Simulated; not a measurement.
# Hf2Si2Se2, Hartree-Fock: a self-consistent calculation at fixed positions

Program: an electronic-structure code (development build), plane waves with its own PAW datasets. The cell matches entry 1538433 of the Crystallography Open Database, at 0.976 times its volume per atom.

## Input

Lengths are in Å, energies in eV and positions fractional. Keys for the starting density, mixing and convergence are left out.

```yaml
crystal:
  lattice:
    - [3.600401, 0.0, 0.0]
    - [0.0, 3.600401, 0.0]
    - [0.0, 0.0, 8.252158]
  atoms:
    - { symbol: Hf, position: [0.0, 0.5, 0.259] }
    - { symbol: Hf, position: [0.5, 0.0, 0.741] }
    - { symbol: Si, position: [0.0, 0.0, 0.0] }
    - { symbol: Si, position: [0.5, 0.5, 0.0] }
    - { symbol: Se, position: [0.0, 0.5, 0.615] }
    - { symbol: Se, position: [0.5, 0.0, 0.385] }
kpoints:
  mp_grid: { grid: [3, 3, 1], shift: [0, 0, 0] }
magnetization:
  spin_polarized: false
scf:
  occupations: { method: fermi_dirac }
hamiltonian:
  pseudopotentials: { kind: paw }
  xc: hf
basis:
  ecutwfc: 420
```

## Result

The hybrid ran on the mesh above. Its free energy and density were then corrected to a 5×5×2 mesh, by adding the change that a PBE run showed between the two meshes.

- Free energy: -43305.1527 eV per cell, -7217.5255 eV per atom (its zero depends on the PAW datasets)
- Valence electrons: 92
- k-points at the start of the run: 3
- Spin: not polarised

Electrons near each atom are the smooth valence density's integral over a sphere (radii in Å: Hf 1.40, Si 1.40, Se 1.40). The spheres may overlap, only waves up to 11 Å⁻¹ are summed, and the values aren't ionic charges.

| Atom | Electrons |
|---|---|
| Hf 1 | 23.76 |
| Hf 2 | 23.76 |
| Si 3 | 3.66 |
| Si 4 | 3.66 |
| Se 5 | 15.40 |
| Se 6 | 15.40 |

Long-wave Fourier components of the smooth valence density, as its integral over the cell times exp(-iG·r), in electrons:

| h k l | d, Å | Re | Im |
|---|---|---|---|
| 0 0 1 | 8.252 | -18.5 | 0.00 |
| 0 0 2 | 4.126 | -33.3 | 0.00 |
| 0 1 1 | 3.300 | 0.00 | 21.1 |
| 0 1 -1 | 3.300 | 0.00 | -21.1 |
| 1 0 1 | 3.300 | 0.00 | -21.1 |
| 1 0 -1 | 3.300 | 0.00 | 21.1 |
| 0 0 3 | 2.751 | 18.4 | 0.00 |
| 0 1 2 | 2.713 | 0.00 | 16.7 |
| 0 1 -2 | 2.713 | 0.00 | -16.7 |
| 1 0 2 | 2.713 | 0.00 | -16.7 |
| 1 0 -2 | 2.713 | 0.00 | 16.7 |
| 1 1 0 | 2.546 | -48.6 | 0.00 |
| 1 -1 0 | 2.546 | -48.6 | 0.00 |
| 1 1 1 | 2.433 | 16.7 | 0.00 |

This state isn't known to be the ground state.
